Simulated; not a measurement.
# LuS2Rb, a composed functional: a self-consistent calculation at fixed positions

Program: an electronic-structure code (development build), plane waves with its own PAW datasets. The cell is a known structure type with other elements put in, at an estimated volume. It was generated, and needn't be a real material.

## Input

Lengths are in Å, energies in eV and positions fractional. Keys for the starting density, mixing and convergence are left out.

```yaml
crystal:
  lattice:
    - [2.066885, 3.579946, 0.0]
    - [-2.066885, 3.579946, 0.0]
    - [0.0, -2.386631, 7.609678]
  atoms:
    - { symbol: Lu, position: [0.5, 0.5, 0.5] }
    - { symbol: S, position: [0.2321, 0.2321, 0.6963] }
    - { symbol: S, position: [0.7679, 0.7679, 0.3037] }
    - { symbol: Rb, position: [0.0, 0.0, 0.0] }
kpoints:
  mp_grid: { grid: [5, 5, 3], shift: [0.0, 0.0, 0.0] }
magnetization:
  spin_polarized: false
scf:
  occupations: { method: fermi_dirac }
  lower_state_search: "off"
hamiltonian:
  pseudopotentials: { kind: paw }
  xc:
    exchange: { pbe: { weight: 1.0, kappa: 0.668, mu: 0.2043 } }
    correlation: pbe
basis:
  ecutwfc: 420
```

## Result

- Free energy: -19766.6976 eV per cell, -4941.6744 eV per atom (its zero depends on the PAW datasets)
- Energy extrapolated to zero smearing: -19766.6976 eV per cell
- Valence electrons: 46
- k-points at the start of the run: 24
- Spin: not polarised

Electrons near each atom are the smooth valence density's integral over a sphere (radii in Å: Lu 1.40, S 1.32, Rb 1.40). The spheres may overlap, only waves up to 11 Å⁻¹ are summed, and the values aren't ionic charges.

| Atom | Electrons |
|---|---|
| Lu 1 | 22.69 |
| S 2 | 5.33 |
| S 3 | 5.33 |
| Rb 4 | 7.47 |

Long-wave Fourier components of the smooth valence density, as its integral over the cell times exp(-iG·r), in electrons:

| h k l | d, Å | Re | Im |
|---|---|---|---|
| 0 0 1 | 7.610 | -19.0 | 0.00 |
| 0 0 2 | 3.805 | 18.7 | 0.00 |
| 0 1 0 | 3.537 | -12.8 | 0.00 |
| 1 0 0 | 3.537 | -12.8 | 0.00 |
| 1 1 -1 | 3.537 | -12.8 | 0.00 |
| 0 1 -1 | 3.416 | 16.8 | 0.00 |
| 1 0 -1 | 3.416 | 16.8 | 0.00 |
| 1 1 0 | 3.416 | 16.8 | 0.00 |
| 0 1 1 | 3.033 | 26.4 | 0.00 |
| 1 0 1 | 3.033 | 26.4 | 0.00 |
| 1 1 -2 | 3.033 | 26.4 | 0.00 |
| 0 1 -2 | 2.817 | -10.2 | 0.00 |
| 1 0 -2 | 2.817 | -10.2 | 0.00 |
| 1 1 1 | 2.817 | -10.2 | 0.00 |

This state isn't known to be the ground state.
